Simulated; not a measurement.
# RbCs2Br6Sc, a composed functional: a self-consistent calculation at fixed positions

Program: an electronic-structure code (development build), plane waves with its own PAW datasets. The cell is a crystal's, with a point defect. It was generated, and needn't be a real material.

## Input

Lengths are in Å, energies in eV and positions fractional. Keys for the starting density, mixing and convergence are left out.

```yaml
crystal:
  lattice:
    - [0.306723, 5.721572, 5.685956]
    - [6.110552, 0.136564, 5.856115]
    - [6.017787, 5.798966, 0.229329]
  atoms:
    - { symbol: Rb, position: [0.256974, 0.247492, 0.244049] }
    - { symbol: Cs, position: [0.747362, 0.755296, 0.741025] }
    - { symbol: Cs, position: [0.495908, 0.500481, 0.498351] }
    - { symbol: Br, position: [0.240601, 0.760595, 0.757073] }
    - { symbol: Br, position: [0.766138, 0.233305, 0.762776] }
    - { symbol: Br, position: [0.762944, 0.236949, 0.236731] }
    - { symbol: Br, position: [0.234229, 0.75905, 0.2426] }
    - { symbol: Br, position: [0.763417, 0.761985, 0.233125] }
    - { symbol: Br, position: [0.246252, 0.229389, 0.765408] }
    - { symbol: Sc, position: [0.995451, 0.010387, 0.997282] }
kpoints:
  mp_grid: { grid: [3, 3, 3], shift: [0.5, 0.5, 0.0] }
magnetization:
  spin_polarized: false
scf:
  occupations: { method: fermi_dirac }
  lower_state_search: "off"
hamiltonian:
  pseudopotentials: { kind: paw }
  xc: { exchange: { slater: 0.86, rpw86: 0.14 }, correlation: pbe }
total_charge: 2
basis:
  ecutwfc: 420
```

## Result

- Free energy: -32276.9012 eV per cell, -3227.6901 eV per atom (its zero depends on the PAW datasets)
- Energy extrapolated to zero smearing: -32276.6937 eV per cell
- Valence electrons: 78
- k-points at the start of the run: 14
- Spin: not polarised

Electrons near each atom are the smooth valence density's integral over a sphere (radii in Å: Rb 1.40, Cs 1.40, Br 1.40, Sc 1.40). The spheres may overlap, only waves up to 11 Å⁻¹ are summed, and the values aren't ionic charges.

| Atom | Electrons |
|---|---|
| Rb 1 | 7.38 |
| Cs 2 | 6.61 |
| Cs 3 | 6.73 |
| Br 4 | 5.87 |
| Br 5 | 5.92 |
| Br 6 | 5.90 |
| Br 7 | 5.91 |
| Br 8 | 5.90 |
| Br 9 | 5.93 |
| Sc 10 | 9.31 |

Long-wave Fourier components of the smooth valence density, as its integral over the cell times exp(-iG·r), in electrons:

| h k l | d, Å | Re | Im |
|---|---|---|---|
| 1 1 1 | 6.893 | 5.06 | -0.01 |
| 0 1 0 | 6.682 | 5.77 | -0.94 |
| 0 0 1 | 6.540 | 4.98 | -0.33 |
| 1 0 0 | 6.429 | 4.61 | -0.37 |
| 0 1 1 | 5.897 | 13.3 | -0.79 |
| 1 0 1 | 5.689 | 13.1 | 0.23 |
| 1 1 0 | 5.646 | 13.1 | 0.36 |
| 1 2 1 | 4.226 | 14.7 | -0.55 |
| 1 1 2 | 4.171 | 14.5 | 0.77 |
| 2 1 1 | 4.025 | 14.2 | 0.67 |
| 1 -1 0 | 4.022 | 14.2 | 0.65 |
| 0 1 -1 | 3.990 | 14.2 | -1.86 |
| 1 0 -1 | 3.945 | 14.0 | 0.20 |
| 1 2 2 | 3.642 | 2.37 | -1.70 |

This state isn't known to be the ground state.
